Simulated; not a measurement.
# Nb2C2, a composed functional: a self-consistent calculation at fixed positions

Program: an electronic-structure code (development build), plane waves with its own PAW datasets. The cell is strained, with displaced atoms. It was generated, and needn't be a real material.

## Input

Lengths are in Å, energies in eV and positions fractional. Keys for the starting density, mixing and convergence are left out.

```yaml
crystal:
  lattice:
    - [-2.189426, -0.01992, 2.192817]
    - [2.198022, -0.011859, 2.201413]
    - [0.008062, 4.397184, -0.031779]
  atoms:
    - { symbol: Nb, position: [0.971288, 0.023478, 0.011939] }
    - { symbol: Nb, position: [0.472115, 0.482062, 0.535072] }
    - { symbol: C, position: [0.977887, 0.00959, 0.529654] }
    - { symbol: C, position: [0.518254, 0.505408, 0.001941] }
kpoints:
  mp_grid: { grid: [4, 4, 3], shift: [0, 0, 0] }
magnetization:
  spin_polarized: false
scf:
  occupations: { method: cold, width: 0.1532 }
hamiltonian:
  pseudopotentials: { kind: paw }
  xc:
    exchange: pbe
    correlation: pbe
    exx: { coeff: 0.145, omega: 0.287 }
basis:
  ecutwfc: 420
```

## Result

The hybrid ran on the mesh above. Its free energy and density were then corrected to a 6×6×4 mesh, by adding the change that a PBE run showed between the two meshes.

- Free energy: -9610.6239 eV per cell, -2402.6560 eV per atom (its zero depends on the PAW datasets)
- Valence electrons: 34
- k-points at the start of the run: 26
- Spin: not polarised

Electrons near each atom are the smooth valence density's integral over a sphere (radii in Å: Nb 1.40, C 1.06). The spheres may overlap, only waves up to 11 Å⁻¹ are summed, and the values aren't ionic charges.

| Atom | Electrons |
|---|---|
| Nb 1 | 11.93 |
| Nb 2 | 11.92 |
| C 3 | 4.13 |
| C 4 | 4.17 |

Long-wave Fourier components of the smooth valence density, as its integral over the cell times exp(-iG·r), in electrons:

| h k l | d, Å | Re | Im |
|---|---|---|---|
| 0 0 1 | 4.397 | 0.26 | 1.92 |
| 0 1 0 | 3.111 | -0.04 | -1.93 |
| 1 0 0 | 3.099 | -0.01 | 0.69 |
| 0 1 -1 | 2.549 | 6.75 | 1.21 |
| 1 0 -1 | 2.548 | 6.57 | 3.12 |
| 0 1 1 | 2.530 | 6.90 | -1.22 |
| 1 0 1 | 2.518 | 6.92 | 0.69 |
| 0 0 2 | 2.198 | 11.3 | -3.11 |
| 1 1 0 | 2.197 | 11.6 | 1.27 |
| 1 -1 0 | 2.194 | 11.5 | 1.85 |
| 1 1 -1 | 1.977 | 0.48 | -1.87 |
| 1 -1 -1 | 1.966 | -0.04 | -0.20 |
| 1 -1 1 | 1.960 | -0.08 | 1.32 |
| 1 1 1 | 1.954 | 0.01 | -0.39 |

This state isn't known to be the ground state.
